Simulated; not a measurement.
# Hf2CuO2, PBEsol: a self-consistent calculation at fixed positions

Program: an electronic-structure code (development build), plane waves with its own PAW datasets. The cell is a known structure type with other elements put in, at an estimated volume. It was generated, and needn't be a real material.

## Input

Lengths are in Å, energies in eV and positions fractional. Keys for the starting density, mixing and convergence are left out.

```yaml
crystal:
  lattice:
    - [0.0, 3.168858, 0.0]
    - [4.053025, 0.0, 0.0]
    - [2.026512, 1.584429, -5.198437]
  atoms:
    - { symbol: Hf, position: [0.2869, 0.7869, 0.4262] }
    - { symbol: Hf, position: [0.7131, 0.2131, 0.5738] }
    - { symbol: Cu, position: [0.0, 0.5, 0.0] }
    - { symbol: O, position: [0.3578, 0.3578, 0.2844] }
    - { symbol: O, position: [0.6422, 0.6422, 0.7156] }
kpoints:
  mp_grid: { grid: [6, 5, 4], shift: [0.5, 0.0, 0.0] }
magnetization:
  spin_polarized: false
scf:
  occupations: { method: fermi_dirac }
  lower_state_search: "off"
hamiltonian:
  pseudopotentials: { kind: paw }
  xc: pbesol
basis:
  ecutwfc: 420
```

## Result

- Free energy: -38905.8666 eV per cell, -7781.1733 eV per atom (its zero depends on the PAW datasets)
- Energy extrapolated to zero smearing: -38905.8377 eV per cell
- Valence electrons: 83
- k-points at the start of the run: 60
- Spin: not polarised

Electrons near each atom are the smooth valence density's integral over a sphere (radii in Å: Hf 1.40, Cu 1.40, O 0.95). The spheres may overlap, only waves up to 11 Å⁻¹ are summed, and the values aren't ionic charges.

| Atom | Electrons |
|---|---|
| Hf 1 | 24.66 |
| Hf 2 | 24.66 |
| Cu 3 | 18.43 |
| O 4 | 5.76 |
| O 5 | 5.76 |

Long-wave Fourier components of the smooth valence density, as its integral over the cell times exp(-iG·r), in electrons:

| h k l | d, Å | Re | Im |
|---|---|---|---|
| 0 0 1 | 5.198 | -25.1 | 0.00 |
| 0 1 0 | 3.776 | -12.9 | 0.00 |
| 0 1 1 | 3.776 | -12.9 | 0.00 |
| 1 0 0 | 3.031 | 1.20 | 0.00 |
| 1 0 1 | 3.031 | 1.20 | 0.00 |
| 0 1 2 | 2.634 | -26.9 | 0.00 |
| 0 1 -1 | 2.634 | -26.9 | 0.00 |
| 0 0 2 | 2.599 | 25.5 | 0.00 |
| 1 1 1 | 2.496 | -35.8 | 0.00 |
| 1 -1 0 | 2.496 | -35.8 | 0.00 |
| 1 0 2 | 2.339 | 37.6 | 0.00 |
| 1 0 -1 | 2.339 | 37.6 | 0.00 |
| 1 1 0 | 2.250 | 10.8 | 0.00 |
| 1 1 2 | 2.250 | 10.8 | 0.00 |

This state isn't known to be the ground state.
